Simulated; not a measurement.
# Sc12Sn4Si3H, a composed functional: a self-consistent calculation at fixed positions

Program: an electronic-structure code (development build), plane waves with its own PAW datasets. The cell is a crystal's, with a point defect. It was generated, and needn't be a real material.

## Input

Lengths are in Å, energies in eV and positions fractional. Keys for the starting density, mixing and convergence are left out.

```yaml
crystal:
  lattice:
    - [9.292097, 4.666633, -0.240849]
    - [-0.096287, 9.52584, -0.087999]
    - [-0.098425, -0.044, 4.73781]
  atoms:
    - { symbol: Sc, position: [0.000855, 0.241921, 0.490402] }
    - { symbol: Sc, position: [0.002099, 0.732892, 0.49135] }
    - { symbol: Sc, position: [0.501173, 0.986806, 0.507059] }
    - { symbol: Sc, position: [0.514036, 0.487373, 0.506557] }
    - { symbol: Sc, position: [0.254303, 0.369079, 0.49058] }
    - { symbol: Sc, position: [0.248111, 0.862993, 0.490199] }
    - { symbol: Sc, position: [0.744853, 0.127864, 0.541344] }
    - { symbol: Sc, position: [0.753073, 0.625824, 0.533881] }
    - { symbol: Sc, position: [0.260098, 0.129883, 0.979506] }
    - { symbol: Sc, position: [0.243247, 0.629838, 0.974479] }
    - { symbol: Sc, position: [0.742273, 0.380985, 0.002409] }
    - { symbol: Sc, position: [0.75201, 0.881666, 0.018504] }
    - { symbol: Sn, position: [0.00699, 0.00319, 0.006449] }
    - { symbol: Sn, position: [0.984147, 0.490855, 0.006378] }
    - { symbol: Sn, position: [0.50136, 0.224672, 0.010529] }
    - { symbol: Sn, position: [0.483303, 0.768496, 0.963945] }
    - { symbol: Si, position: [0.245498, 0.127631, 0.513442] }
    - { symbol: Si, position: [0.235593, 0.642533, 0.517104] }
    - { symbol: H, position: [0.750363, 0.387522, 0.479081] }
    - { symbol: Si, position: [0.75265, 0.882605, 0.514375] }
kpoints:
  mp_grid: { grid: [2, 2, 4], shift: [0.5, 0.0, 0.5] }
magnetization:
  spin_polarized: false
scf:
  occupations: { method: cold, width: 0.0225 }
  lower_state_search: "off"
hamiltonian:
  pseudopotentials: { kind: paw }
  xc: { exchange: slater, correlation: pbe }
total_charge: -1
basis:
  ecutwfc: 420
```

## Result

- Free energy: -49889.9309 eV per cell, -2494.4965 eV per atom (its zero depends on the PAW datasets)
- Energy extrapolated to zero smearing: -49889.9303 eV per cell
- Valence electrons: 202
- k-points at the start of the run: 8
- Spin: not polarised

Electrons near each atom are the smooth valence density's integral over a sphere (radii in Å: Sc 1.40, Sn 1.40, Si 1.40, H 0.66). The spheres may overlap, only waves up to 11 Å⁻¹ are summed, and the values aren't ionic charges.

| Atom | Electrons |
|---|---|
| Sc 1 | 9.68 |
| Sc 2 | 9.94 |
| Sc 3 | 9.83 |
| Sc 4 | 9.54 |
| Sc 5 | 9.73 |
| Sc 6 | 9.90 |
| Sc 7 | 9.68 |
| Sc 8 | 9.61 |
| Sc 9 | 9.87 |
| Sc 10 | 9.84 |
| Sc 11 | 9.49 |
| Sc 12 | 9.81 |
| Sn 13 | 12.21 |
| Sn 14 | 12.24 |
| Sn 15 | 12.25 |
| Sn 16 | 12.23 |
| Si 17 | 4.23 |
| Si 18 | 4.41 |
| H 19 | 0.57 |
| Si 20 | 4.24 |

Long-wave Fourier components of the smooth valence density, as its integral over the cell times exp(-iG·r), in electrons:

| h k l | d, Å | Re | Im |
|---|---|---|---|
| 1 0 0 | 9.333 | -0.35 | -2.38 |
| 0 1 0 | 8.556 | 4.83 | 1.21 |
| 1 1 0 | 8.412 | -4.08 | 0.09 |
| 1 -1 0 | 5.259 | -4.65 | -1.88 |
| 2 1 0 | 5.159 | -0.13 | -3.04 |
| 1 2 0 | 4.761 | 0.70 | 3.48 |
| 0 0 1 | 4.734 | 1.31 | 5.59 |
| 2 0 0 | 4.666 | 0.84 | 0.61 |
| 1 0 -1 | 4.295 | 0.47 | 5.22 |
| 0 2 0 | 4.278 | -1.44 | -1.68 |
| 2 2 0 | 4.206 | 1.93 | -0.56 |
| 1 1 -1 | 4.190 | -3.23 | -2.95 |
| 1 0 1 | 4.152 | -1.09 | -3.06 |
| 0 1 1 | 4.146 | -0.29 | -2.57 |

This state isn't known to be the ground state.
